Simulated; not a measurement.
# Ba2O4Cl2V2, r2SCAN: a self-consistent calculation at fixed positions

Program: an electronic-structure code (development build), plane waves with its own PAW datasets. The cell is a known structure type with other elements put in, at an estimated volume. It was generated, and needn't be a real material.

## Input

Lengths are in Å, energies in eV and positions fractional. Keys for the starting density, mixing and convergence are left out.

```yaml
crystal:
  lattice:
    - [5.654913, 0.0, 0.0]
    - [2.827456, -6.184245, 0.0]
    - [0.0, 0.0, -5.331029]
  atoms:
    - { symbol: Ba, position: [0.8711, 0.2578, 0.75] }
    - { symbol: Ba, position: [0.1289, 0.7422, 0.25] }
    - { symbol: O, position: [0.2839, 0.0, 0.0] }
    - { symbol: O, position: [0.7161, 0.0, 0.5] }
    - { symbol: O, position: [0.7161, 0.0, 0.0] }
    - { symbol: O, position: [0.2839, 0.0, 0.5] }
    - { symbol: Cl, position: [0.2468, 0.5064, 0.75] }
    - { symbol: Cl, position: [0.7532, 0.4936, 0.25] }
    - { symbol: V, position: [0.5694, 0.8612, 0.75] }
    - { symbol: V, position: [0.4306, 0.1388, 0.25] }
kpoints:
  mp_grid: { grid: [4, 3, 4], shift: [0.5, 0.0, 0.5] }
magnetization:
  spin_polarized: false
scf:
  occupations: { method: fermi_dirac }
  lower_state_search: "off"
hamiltonian:
  pseudopotentials: { kind: paw }
  xc: r2scan
basis:
  ecutwfc: 500
```

## Result

- Free energy: -22216.4964 eV per cell, -2221.6496 eV per atom (its zero depends on the PAW datasets)
- Energy extrapolated to zero smearing: -22216.3119 eV per cell
- Valence electrons: 84
- k-points at the start of the run: 12
- Spin: not polarised

Electrons near each atom are the smooth valence density's integral over a sphere (radii in Å: Ba 1.40, O 0.95, Cl 1.28, V 1.40). The spheres may overlap, only waves up to 11 Å⁻¹ are summed, and the values aren't ionic charges.

| Atom | Electrons |
|---|---|
| Ba 1 | 7.42 |
| Ba 2 | 7.42 |
| O 3 | 5.69 |
| O 4 | 5.69 |
| O 5 | 5.69 |
| O 6 | 5.69 |
| Cl 7 | 6.26 |
| Cl 8 | 6.26 |
| V 9 | 12.32 |
| V 10 | 12.32 |

Long-wave Fourier components of the smooth valence density, as its integral over the cell times exp(-iG·r), in electrons:

| h k l | d, Å | Re | Im |
|---|---|---|---|
| 0 1 0 | 6.184 | 24.7 | 0.00 |
| 1 0 0 | 5.143 | -14.8 | 0.00 |
| 1 1 0 | 5.143 | -14.8 | 0.00 |
| 0 1 1 | 4.038 | -4.55 | 0.00 |
| 0 1 -1 | 4.038 | 4.55 | 0.00 |
| 1 0 1 | 3.701 | -5.76 | 0.00 |
| 1 0 -1 | 3.701 | 5.76 | 0.00 |
| 1 1 1 | 3.701 | 5.76 | 0.00 |
| 1 1 -1 | 3.701 | -5.76 | 0.00 |
| 1 2 0 | 3.331 | -15.5 | 0.00 |
| 1 -1 0 | 3.331 | -15.5 | 0.00 |
| 0 2 0 | 3.092 | 16.1 | 0.00 |
| 2 1 0 | 2.828 | 12.8 | 0.00 |
| 1 2 1 | 2.825 | 25.5 | 0.00 |

This state isn't known to be the ground state.
